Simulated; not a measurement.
# B2S2O2, a composed functional: a self-consistent calculation at fixed positions

Program: an electronic-structure code (development build), plane waves with its own PAW datasets. The cell is a known structure type with other elements put in, at an estimated volume, with no exact symmetry. It was generated, and needn't be a real material.

## Input

Lengths are in Å, energies in eV and positions fractional. Keys for the starting density, mixing and convergence are left out.

```yaml
crystal:
  lattice:
    - [3.32972724, -0.00812911, 0.023539]
    - [-0.00812911, 3.21259745, -0.05925366]
    - [0.04112973, -0.10353259, 5.71172808]
  atoms:
    - { symbol: B, position: [0.245117, 0.258587, 0.194864] }
    - { symbol: B, position: [0.754104, 0.770546, 0.835318] }
    - { symbol: S, position: [0.275494, 0.252986, 0.636116] }
    - { symbol: S, position: [0.756663, 0.750904, 0.363494] }
    - { symbol: O, position: [0.75892, 0.249836, 0.995136] }
    - { symbol: O, position: [0.218363, 0.754051, 0.029002] }
kpoints:
  mp_grid: { grid: [5, 6, 3], shift: [0.0, 0.5, 0.5] }
magnetization:
  spin_polarized: false
scf:
  occupations: { method: gaussian, width: 0.0109 }
  lower_state_search: "off"
hamiltonian:
  pseudopotentials: { kind: paw }
  xc: { exchange: rpbe, correlation: pbe }
basis:
  ecutwfc: 420
```

## Result

- Free energy: -3252.3081 eV per cell, -542.0514 eV per atom (its zero depends on the PAW datasets)
- Energy extrapolated to zero smearing: -3252.3079 eV per cell
- Valence electrons: 30
- k-points at the start of the run: 45
- Spin: not polarised

Electrons near each atom are the smooth valence density's integral over a sphere (radii in Å: B 1.15, S 1.32, O 0.95). The spheres may overlap, only waves up to 11 Å⁻¹ are summed, and the values aren't ionic charges.

| Atom | Electrons |
|---|---|
| B 1 | 2.33 |
| B 2 | 2.35 |
| S 3 | 5.08 |
| S 4 | 5.11 |
| O 5 | 5.60 |
| O 6 | 5.59 |

Long-wave Fourier components of the smooth valence density, as its integral over the cell times exp(-iG·r), in electrons:

| h k l | d, Å | Re | Im |
|---|---|---|---|
| 0 0 1 | 5.708 | 6.61 | -1.01 |
| 1 0 0 | 3.329 | 0.90 | 0.13 |
| 0 1 0 | 3.211 | 0.17 | -0.03 |
| 1 0 1 | 2.894 | 1.97 | -0.20 |
| 1 0 -1 | 2.858 | 0.53 | 0.82 |
| 0 0 2 | 2.854 | 6.20 | -0.99 |
| 0 1 -1 | 2.843 | -2.28 | -0.02 |
| 0 1 1 | 2.756 | 2.55 | 0.21 |
| 1 -1 0 | 2.317 | -3.16 | -0.70 |
| 1 1 0 | 2.306 | 3.23 | 0.83 |
| 1 0 2 | 2.182 | -3.50 | 0.42 |
| 1 -1 1 | 2.174 | -7.58 | 0.07 |
| 0 1 -2 | 2.173 | 1.61 | -0.15 |
| 1 0 -2 | 2.152 | 5.05 | 0.36 |

This state isn't known to be the ground state.
